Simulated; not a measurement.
# Sn2Ca2N2, PBE0: a self-consistent calculation at fixed positions

Program: an electronic-structure code (development build), plane waves with its own PAW datasets. The cell is a known structure type with other elements put in, then strained and with its atoms displaced. It was generated, and needn't be a real material.

## Input

Lengths are in Å, energies in eV and positions fractional. Keys for the starting density, mixing and convergence are left out.

```yaml
crystal:
  lattice:
    - [3.866172, -0.078189, -0.127441]
    - [-0.078189, 3.748114, -0.076001]
    - [-0.269804, -0.160901, 7.792972]
  atoms:
    - { symbol: Sn, position: [0.97782, 0.547125, 0.068149] }
    - { symbol: Sn, position: [0.512174, 0.026604, 0.933953] }
    - { symbol: Ca, position: [0.022019, 0.467126, 0.660087] }
    - { symbol: Ca, position: [0.465726, 0.949387, 0.362077] }
    - { symbol: "N", position: [0.006001, 0.452319, 0.328608] }
    - { symbol: "N", position: [0.518242, 0.958475, 0.676834] }
kpoints:
  mp_grid: { grid: [3, 3, 1], shift: [0, 0, 0] }
magnetization:
  spin_polarized: false
scf:
  occupations: { method: fermi_dirac }
hamiltonian:
  pseudopotentials: { kind: paw }
  xc: pbe0
basis:
  ecutwfc: 420
```

## Result

The hybrid ran on the mesh above. Its free energy and density were then corrected to a 5×5×3 mesh, by adding the change that a PBE run showed between the two meshes.

- Free energy: -16460.8150 eV per cell, -2743.4692 eV per atom (its zero depends on the PAW datasets)
- Valence electrons: 58
- k-points at the start of the run: 5
- Spin: not polarised

Electrons near each atom are the smooth valence density's integral over a sphere (radii in Å: Sn 1.40, Ca 1.40, N 1.02). The spheres may overlap, only waves up to 11 Å⁻¹ are summed, and the values aren't ionic charges.

| Atom | Electrons |
|---|---|
| Sn 1 | 12.52 |
| Sn 2 | 12.58 |
| Ca 3 | 8.42 |
| Ca 4 | 8.45 |
| N 5 | 4.72 |
| N 6 | 4.78 |

Long-wave Fourier components of the smooth valence density, as its integral over the cell times exp(-iG·r), in electrons:

| h k l | d, Å | Re | Im |
|---|---|---|---|
| 0 0 1 | 7.774 | 8.17 | 0.64 |
| 0 0 2 | 3.887 | 4.44 | 0.57 |
| 1 0 0 | 3.857 | 0.04 | 0.05 |
| 0 1 0 | 3.743 | 0.14 | 1.76 |
| 1 0 -1 | 3.554 | 1.02 | 7.53 |
| 0 1 -1 | 3.431 | -2.54 | -3.60 |
| 1 0 1 | 3.364 | -0.15 | -1.35 |
| 0 1 1 | 3.317 | 2.12 | 4.51 |
| 1 0 -2 | 2.837 | -2.69 | 17.3 |
| 0 1 -2 | 2.756 | -0.04 | -14.4 |
| 1 -1 0 | 2.746 | -30.3 | 0.69 |
| 1 0 2 | 2.648 | -0.16 | -13.6 |
| 0 1 2 | 2.640 | 2.84 | 15.4 |
| 1 1 0 | 2.630 | -29.3 | -1.23 |

This state isn't known to be the ground state.
